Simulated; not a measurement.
# K4Cl3, HSE06: a self-consistent calculation at fixed positions

Program: an electronic-structure code (development build), plane waves with its own PAW datasets. The cell is a crystal's, with a point defect. It was generated, and needn't be a real material.

## Input

Lengths are in Å, energies in eV and positions fractional. Keys for the starting density, mixing and convergence are left out.

```yaml
crystal:
  lattice:
    - [-3.121614, 6.320185, 3.381462]
    - [3.15458, -2.943278, 6.362259]
    - [3.252319, 3.18856, 0.073771]
  atoms:
    - { symbol: K, position: [0.995438, 0.988871, 0.017663] }
    - { symbol: K, position: [0.982422, 0.488821, 0.509609] }
    - { symbol: K, position: [0.503306, 0.743408, 0.732145] }
    - { symbol: K, position: [0.48531, 0.240019, 0.265773] }
    - { symbol: Cl, position: [0.229248, 0.387847, 0.878468] }
    - { symbol: Cl, position: [0.24632, 0.863901, 0.362769] }
    - { symbol: Cl, position: [0.725925, 0.614412, 0.157493] }
kpoints:
  mp_grid: { grid: [1, 1, 3], shift: [0, 0, 0] }
magnetization:
  spin_polarized: false
scf:
  occupations: { method: fermi_dirac }
hamiltonian:
  pseudopotentials: { kind: paw }
  xc: hse06
basis:
  ecutwfc: 420
```

## Result

The hybrid ran on the mesh above. Its free energy and density were then corrected to a 3×3×4 mesh, by adding the change that a PBE run showed between the two meshes.

- Free energy: -9406.7863 eV per cell, -1343.8266 eV per atom (its zero depends on the PAW datasets)
- Valence electrons: 57
- k-points at the start of the run: 2
- Spin: not polarised

Electrons near each atom are the smooth valence density's integral over a sphere (radii in Å: K 1.40, Cl 1.28). The spheres may overlap, only waves up to 11 Å⁻¹ are summed, and the values aren't ionic charges.

| Atom | Electrons |
|---|---|
| K 1 | 7.81 |
| K 2 | 7.82 |
| K 3 | 7.83 |
| K 4 | 7.81 |
| Cl 5 | 6.24 |
| Cl 6 | 6.24 |
| Cl 7 | 6.24 |

Long-wave Fourier components of the smooth valence density, as its integral over the cell times exp(-iG·r), in electrons:

| h k l | d, Å | Re | Im |
|---|---|---|---|
| 0 1 0 | 7.614 | -5.33 | 4.90 |
| 1 0 0 | 7.422 | -0.01 | -5.83 |
| 1 -1 0 | 5.705 | 3.97 | -3.35 |
| 1 1 0 | 4.995 | -3.67 | -5.18 |
| 1 0 1 | 4.354 | 4.53 | 2.68 |
| 0 0 1 | 4.350 | 1.83 | -5.05 |
| 0 1 1 | 3.906 | 0.95 | -5.68 |
| 0 2 0 | 3.807 | 0.70 | 5.01 |
| 1 -1 1 | 3.783 | -1.66 | 3.70 |
| 1 1 1 | 3.776 | 9.88 | 0.79 |
| 2 0 0 | 3.711 | 9.96 | -0.30 |
| 0 1 -1 | 3.660 | 9.83 | 1.44 |
| 1 -2 0 | 3.585 | 9.98 | -2.46 |
| 2 -1 0 | 3.524 | 2.01 | 3.95 |

This state isn't known to be the ground state.
